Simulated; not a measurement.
# C4SnBH9, PBE: a self-consistent calculation at fixed positions

Program: an electronic-structure code (development build), plane waves with its own PAW datasets. The system is an isolated atom, molecule or cluster in a periodic box.

## Input

Lengths are in Å, energies in eV and positions fractional. Keys for the starting density, mixing and convergence are left out.

```yaml
crystal:
  lattice:
    - [11.60397, 0.0, 0.0]
    - [0.0, 12.316377, 0.0]
    - [0.0, 0.0, 13.155874]
  atoms:
    - { symbol: C, position: [0.361714414, 0.57837602, 0.379602394] }
    - { symbol: C, position: [0.457667363, 0.606876071, 0.427894883] }
    - { symbol: Sn, position: [0.562249706, 0.489788752, 0.502907682] }
    - { symbol: C, position: [0.630599706, 0.386752038, 0.427974575] }
    - { symbol: C, position: [0.60794447, 0.369258826, 0.316844071] }
    - { symbol: B, position: [0.595636596, 0.513463332, 0.666220474] }
    - { symbol: H, position: [0.322571235, 0.510464717, 0.380562441] }
    - { symbol: H, position: [0.318498609, 0.65963937, 0.329323813] }
    - { symbol: H, position: [0.484967988, 0.699924062, 0.420848001] }
    - { symbol: H, position: [0.681501391, 0.327907388, 0.47595865] }
    - { symbol: H, position: [0.515509224, 0.361277034, 0.292326024] }
    - { symbol: H, position: [0.641104455, 0.300075938, 0.292941226] }
    - { symbol: H, position: [0.638721172, 0.443627028, 0.28092761] }
    - { symbol: H, position: [0.508140741, 0.495129171, 0.71907239] }
    - { symbol: H, position: [0.675860351, 0.539374273, 0.697186477] }
kpoints:
  mp_grid: { grid: [1, 1, 1], shift: [0.0, 0.0, 0.0] }
magnetization:
  spin_polarized: false
scf:
  occupations: { method: fermi_dirac, width: 0.0182 }
  lower_state_search: "off"
hamiltonian:
  pseudopotentials: { kind: paw }
  xc: pbe
basis:
  ecutwfc: 420
```

## Result

- Free energy: -7320.2061 eV per cell, -488.0137 eV per atom (its zero depends on the PAW datasets)
- Energy extrapolated to zero smearing: -7320.2061 eV per cell
- Valence electrons: 42
- k-points at the start of the run: 1
- Spin: not polarised

Electrons near each atom are the smooth valence density's integral over a sphere (radii in Å: C 1.06, Sn 1.40, B 1.15, H 0.66). The spheres may overlap, only waves up to 11 Å⁻¹ are summed, and the values aren't ionic charges.

| Atom | Electrons |
|---|---|
| C 1 | 4.53 |
| C 2 | 4.30 |
| Sn 3 | 12.96 |
| C 4 | 4.37 |
| C 5 | 4.74 |
| B 6 | 3.06 |
| H 7 | 1.06 |
| H 8 | 0.67 |
| H 9 | 0.76 |
| H 10 | 0.82 |
| H 11 | 0.84 |
| H 12 | 1.02 |
| H 13 | 0.87 |
| H 14 | 0.75 |
| H 15 | 0.90 |

Long-wave Fourier components of the smooth valence density, as its integral over the cell times exp(-iG·r), in electrons:

| h k l | d, Å | Re | Im |
|---|---|---|---|
| 0 0 1 | 13.156 | -30.6 | -9.99 |
| 0 1 0 | 12.316 | -34.4 | -2.60 |
| 1 0 0 | 11.604 | -32.4 | 9.55 |
| 0 1 1 | 8.991 | 23.0 | 6.54 |
| 0 1 -1 | 8.991 | 28.1 | -5.11 |
| 1 0 1 | 8.703 | 23.1 | 0.21 |
| 1 0 -1 | 8.703 | 25.1 | -13.3 |
| 1 1 0 | 8.446 | 34.9 | -6.21 |
| 1 -1 0 | 8.446 | 18.7 | -9.31 |
| 1 1 1 | 7.107 | -22.2 | -3.78 |
| 1 1 -1 | 7.107 | -29.5 | 14.9 |
| 1 -1 1 | 7.107 | -15.1 | 7.27 |
| 1 -1 -1 | 7.107 | -15.0 | 3.75 |
| 0 0 2 | 6.578 | 10.2 | 12.3 |

This state isn't known to be the ground state.
